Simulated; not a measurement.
# Se2Ti, r2SCAN0: a self-consistent calculation at fixed positions

Program: an electronic-structure code (development build), plane waves with its own PAW datasets. The cell matches entry 1537860 of the Crystallography Open Database, at 1.004 times its volume per atom.

## Input

Lengths are in Å, energies in eV and positions fractional. Keys for the starting density, mixing and convergence are left out.

```yaml
crystal:
  lattice:
    - [3.552896, 0.0, 0.0]
    - [-1.776448, 3.0769, 0.0]
    - [0.0, 0.0, 6.006277]
  atoms:
    - { symbol: Se, position: [0.3333, 0.6667, 0.25] }
    - { symbol: Se, position: [0.6667, 0.3333, 0.75] }
    - { symbol: Ti, position: [0.0, 0.0, 0.0], spin: 1.0 }
kpoints:
  mp_grid: { grid: [4, 4, 2], shift: [0, 0, 0] }
magnetization:
  spin_polarized: true
scf:
  occupations: { method: fermi_dirac }
hamiltonian:
  pseudopotentials: { kind: paw }
  xc: r2scan0
basis:
  ecutwfc: 500
```

## Result

The hybrid ran on the mesh above. Its free energy and density were then corrected to a 6×6×3 mesh, by adding the change that an r2SCAN run showed between the two meshes.

- Free energy: -13461.7102 eV per cell, -4487.2367 eV per atom (its zero depends on the PAW datasets)
- Valence electrons: 44
- k-points at the start of the run: 14
- Spin: collinear, with every site's spin moment under 0.01 μB

Electrons near each atom are the smooth valence density's integral over a sphere (radii in Å: Se 1.40, Ti 1.40). The spheres may overlap, only waves up to 11 Å⁻¹ are summed, and the values aren't ionic charges.

| Atom | Electrons |
|---|---|
| Se 1 | 15.17 |
| Se 2 | 15.17 |
| Ti 3 | 10.90 |

Long-wave Fourier components of the smooth valence density, as its integral over the cell times exp(-iG·r), in electrons:

| h k l | d, Å | Re | Im |
|---|---|---|---|
| 0 0 1 | 6.006 | 10.2 | 0.00 |
| 0 1 0 | 3.077 | -3.82 | 0.00 |
| 1 0 0 | 3.077 | -3.82 | 0.00 |
| 1 -1 0 | 3.077 | -3.84 | 0.00 |
| 0 0 2 | 3.003 | -14.7 | 0.00 |
| 0 1 1 | 2.739 | 24.3 | 0.00 |
| 0 1 -1 | 2.739 | -11.2 | 0.00 |
| 1 0 1 | 2.739 | -11.2 | 0.00 |
| 1 0 -1 | 2.739 | 24.3 | 0.00 |
| 1 -1 1 | 2.739 | 24.3 | 0.00 |
| 1 -1 -1 | 2.739 | -11.2 | 0.00 |
| 0 1 2 | 2.149 | 13.6 | 0.00 |
| 0 1 -2 | 2.149 | 13.4 | 0.00 |
| 1 0 2 | 2.149 | 13.4 | 0.00 |

This state isn't known to be the ground state.
